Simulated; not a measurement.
# Pr2N4P2, BLYP: a self-consistent calculation at fixed positions

Program: an electronic-structure code (development build), plane waves with its own PAW datasets. The cell is a known structure type with other elements put in, then strained and with its atoms displaced. It was generated, and needn't be a real material.

## Input

Lengths are in Å, energies in eV and positions fractional. Keys for the starting density, mixing and convergence are left out.

```yaml
crystal:
  lattice:
    - [-2.577815, 2.644277, 3.71848]
    - [2.650523, -2.60848, 3.744787]
    - [2.571902, 2.602567, -3.692966]
  atoms:
    - { symbol: Pr, position: [0.51041, 0.491585, 0.000306] }
    - { symbol: Pr, position: [0.233563, 0.738111, 0.480034] }
    - { symbol: "N", position: [0.370046, 0.248298, 0.373442] }
    - { symbol: "N", position: [0.76819, 0.116802, 0.124913] }
    - { symbol: "N", position: [0.868995, 0.996067, 0.612828] }
    - { symbol: "N", position: [0.998933, 0.633125, 0.879675] }
    - { symbol: P, position: [0.002918, 0.003905, 0.00949] }
    - { symbol: P, position: [0.746111, 0.246945, 0.491183] }
kpoints:
  mp_grid: { grid: [4, 4, 5], shift: [0.5, 0.5, 0.5] }
magnetization:
  spin_polarized: false
scf:
  occupations: { method: fermi_dirac }
  lower_state_search: "off"
hamiltonian:
  pseudopotentials: { kind: paw }
  xc: blyp
basis:
  ecutwfc: 420
```

## Result

- Free energy: -16968.9699 eV per cell, -2121.1212 eV per atom (its zero depends on the PAW datasets)
- Energy extrapolated to zero smearing: -16968.5727 eV per cell
- Valence electrons: 56
- k-points at the start of the run: 40
- Spin: not polarised

Electrons near each atom are the smooth valence density's integral over a sphere (radii in Å: Pr 1.40, N 1.02, P 1.39). The spheres may overlap, only waves up to 11 Å⁻¹ are summed, and the values aren't ionic charges.

| Atom | Electrons |
|---|---|
| Pr 1 | 10.74 |
| Pr 2 | 10.75 |
| N 3 | 5.19 |
| N 4 | 5.30 |
| N 5 | 5.13 |
| N 6 | 5.14 |
| P 7 | 7.03 |
| P 8 | 6.49 |

Long-wave Fourier components of the smooth valence density, as its integral over the cell times exp(-iG·r), in electrons:

| h k l | d, Å | Re | Im |
|---|---|---|---|
| 0 1 0 | 4.318 | -1.63 | 1.28 |
| 1 0 0 | 4.312 | -0.10 | -0.81 |
| 0 1 -1 | 4.272 | -1.78 | -1.37 |
| 1 0 -1 | 4.239 | -0.95 | 2.53 |
| 1 1 -1 | 3.731 | 0.40 | -0.42 |
| 1 -1 0 | 3.705 | 0.63 | -0.73 |
| 0 0 1 | 3.697 | -0.03 | -1.57 |
| 1 1 0 | 2.654 | 11.7 | 9.62 |
| 0 2 -1 | 2.639 | 11.7 | -7.70 |
| 1 -1 1 | 2.623 | 5.75 | -0.23 |
| 2 0 -1 | 2.620 | 11.2 | -8.39 |
| 1 -1 -1 | 2.611 | 4.90 | -0.67 |
| 1 1 -2 | 2.599 | 11.6 | 8.73 |
| 1 2 -1 | 2.263 | -4.97 | -5.45 |

This state isn't known to be the ground state.
